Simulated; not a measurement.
# F2Be6, revPBE: a self-consistent calculation at fixed positions

Program: an electronic-structure code (development build), plane waves with its own PAW datasets. The cell is a known structure type with other elements put in, at an estimated volume. It was generated, and needn't be a real material.

## Input

Lengths are in Å, energies in eV and positions fractional. Keys for the starting density, mixing and convergence are left out.

```yaml
crystal:
  lattice:
    - [3.783621, 0.0, 0.0]
    - [-1.89181, 3.276714, 0.0]
    - [0.0, 0.0, 6.67934]
  atoms:
    - { symbol: F, position: [0.3333, 0.6667, 0.25] }
    - { symbol: F, position: [0.6666, 0.3333, 0.75] }
    - { symbol: Be, position: [0.0, 0.0, 0.25] }
    - { symbol: Be, position: [0.0, 0.0, 0.75] }
    - { symbol: Be, position: [0.3333, 0.6667, 0.583] }
    - { symbol: Be, position: [0.6666, 0.3333, 0.083] }
    - { symbol: Be, position: [0.3333, 0.6667, 0.917] }
    - { symbol: Be, position: [0.6667, 0.3334, 0.417] }
kpoints:
  mp_grid: { grid: [6, 6, 3], shift: [0.0, 0.0, 0.5] }
magnetization:
  spin_polarized: false
scf:
  occupations: { method: fermi_dirac, width: 0.024 }
  lower_state_search: "off"
hamiltonian:
  pseudopotentials: { kind: paw }
  xc: revpbe
basis:
  ecutwfc: 420
```

## Result

- Free energy: -2170.6016 eV per cell, -271.3252 eV per atom (its zero depends on the PAW datasets)
- Energy extrapolated to zero smearing: -2170.5998 eV per cell
- Valence electrons: 26
- k-points at the start of the run: 56
- Spin: not polarised

Electrons near each atom are the smooth valence density's integral over a sphere (radii in Å: F 0.96, Be 1.31). The spheres may overlap, only waves up to 11 Å⁻¹ are summed, and the values aren't ionic charges.

| Atom | Electrons |
|---|---|
| F 1 | 6.67 |
| F 2 | 6.67 |
| Be 3 | 1.52 |
| Be 4 | 1.52 |
| Be 5 | 1.67 |
| Be 6 | 1.67 |
| Be 7 | 1.67 |
| Be 8 | 1.67 |

Long-wave Fourier components of the smooth valence density, as its integral over the cell times exp(-iG·r), in electrons:

| h k l | d, Å | Re | Im |
|---|---|---|---|
| 0 0 2 | 3.340 | -11.3 | 0.00 |
| 0 1 0 | 3.277 | -5.64 | 0.00 |
| 1 0 0 | 3.277 | -5.65 | 0.00 |
| 1 -1 0 | 3.277 | -5.65 | 0.00 |
| 0 1 1 | 2.942 | 8.28 | 0.00 |
| 0 1 -1 | 2.942 | -8.27 | 0.00 |
| 1 0 1 | 2.942 | -8.27 | 0.00 |
| 1 0 -1 | 2.942 | 8.27 | 0.00 |
| 1 -1 1 | 2.942 | 8.27 | 0.00 |
| 1 -1 -1 | 2.942 | -8.27 | 0.00 |
| 0 1 2 | 2.339 | 4.45 | 0.00 |
| 0 1 -2 | 2.339 | 4.45 | 0.00 |
| 1 0 2 | 2.339 | 4.45 | 0.00 |
| 1 0 -2 | 2.339 | 4.45 | 0.00 |

This state isn't known to be the ground state.
